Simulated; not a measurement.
# BiCl2, r2SCAN: a self-consistent calculation at fixed positions

Program: an electronic-structure code (development build), plane waves with its own PAW datasets. The system is an isolated atom, molecule or cluster in a periodic box.

## Input

Lengths are in Å, energies in eV and positions fractional. Keys for the starting density, mixing and convergence are left out.

```yaml
crystal:
  lattice:
    - [11.51488, 0.0, 0.0]
    - [0.0, 9.833644, 0.0]
    - [0.0, 0.0, 12.689614]
  atoms:
    - { symbol: Bi, position: [0.408568779, 0.491711281, 0.521147088] }
    - { symbol: Cl, position: [0.591431221, 0.521579138, 0.629254231] }
    - { symbol: Cl, position: [0.44779804, 0.478420862, 0.370745769] }
kpoints:
  mp_grid: { grid: [1, 1, 1], shift: [0.0, 0.0, 0.0] }
magnetization:
  spin_polarized: true
scf:
  occupations: { method: fermi_dirac, width: 0.0103 }
hamiltonian:
  pseudopotentials: { kind: paw }
  xc: r2scan
basis:
  ecutwfc: 500
```

## Result

- Free energy: -14576.7691 eV per cell, -4858.9230 eV per atom (its zero depends on the PAW datasets)
- Energy extrapolated to zero smearing: -14576.7691 eV per cell
- Valence electrons: 29
- k-points at the start of the run: 1
- Spin: collinear
- Total spin moment of the cell: about 1.0 μB

Electrons near each atom are the smooth valence density's integral over a sphere (radii in Å: Bi 1.40, Cl 1.28). The spheres may overlap, only waves up to 11 Å⁻¹ are summed, and the values aren't ionic charges. The spin moments are the program's own, from other spheres that don't overlap.

| Atom | Electrons | Spin moment, μB |
|---|---|---|
| Bi 1 | 13.27 | 0.05 |
| Cl 2 | 6.18 | 0.04 |
| Cl 3 | 6.69 | 0.07 |

Long-wave Fourier components of the smooth valence density, as its integral over the cell times exp(-iG·r), in electrons:

| h k l | d, Å | Re | Im |
|---|---|---|---|
| 0 0 1 | 12.690 | -23.4 | 2.07 |
| 1 0 0 | 11.515 | -23.9 | -5.98 |
| 0 1 0 | 9.834 | -26.9 | -0.68 |
| 1 0 1 | 8.527 | 16.1 | 5.02 |
| 1 0 -1 | 8.527 | 22.3 | 7.32 |
| 0 1 1 | 7.773 | 20.6 | -1.24 |
| 0 1 -1 | 7.773 | 22.9 | 2.55 |
| 1 1 0 | 7.478 | 21.1 | 6.25 |
| 1 -1 0 | 7.478 | 23.3 | 4.97 |
| 1 1 1 | 6.442 | -13.1 | -5.50 |
| 1 1 -1 | 6.442 | -20.9 | -7.24 |
| 1 -1 1 | 6.442 | -16.8 | -3.95 |
| 1 -1 -1 | 6.442 | -20.6 | -6.42 |
| 0 0 2 | 6.345 | 11.4 | -3.52 |

This state isn't known to be the ground state.
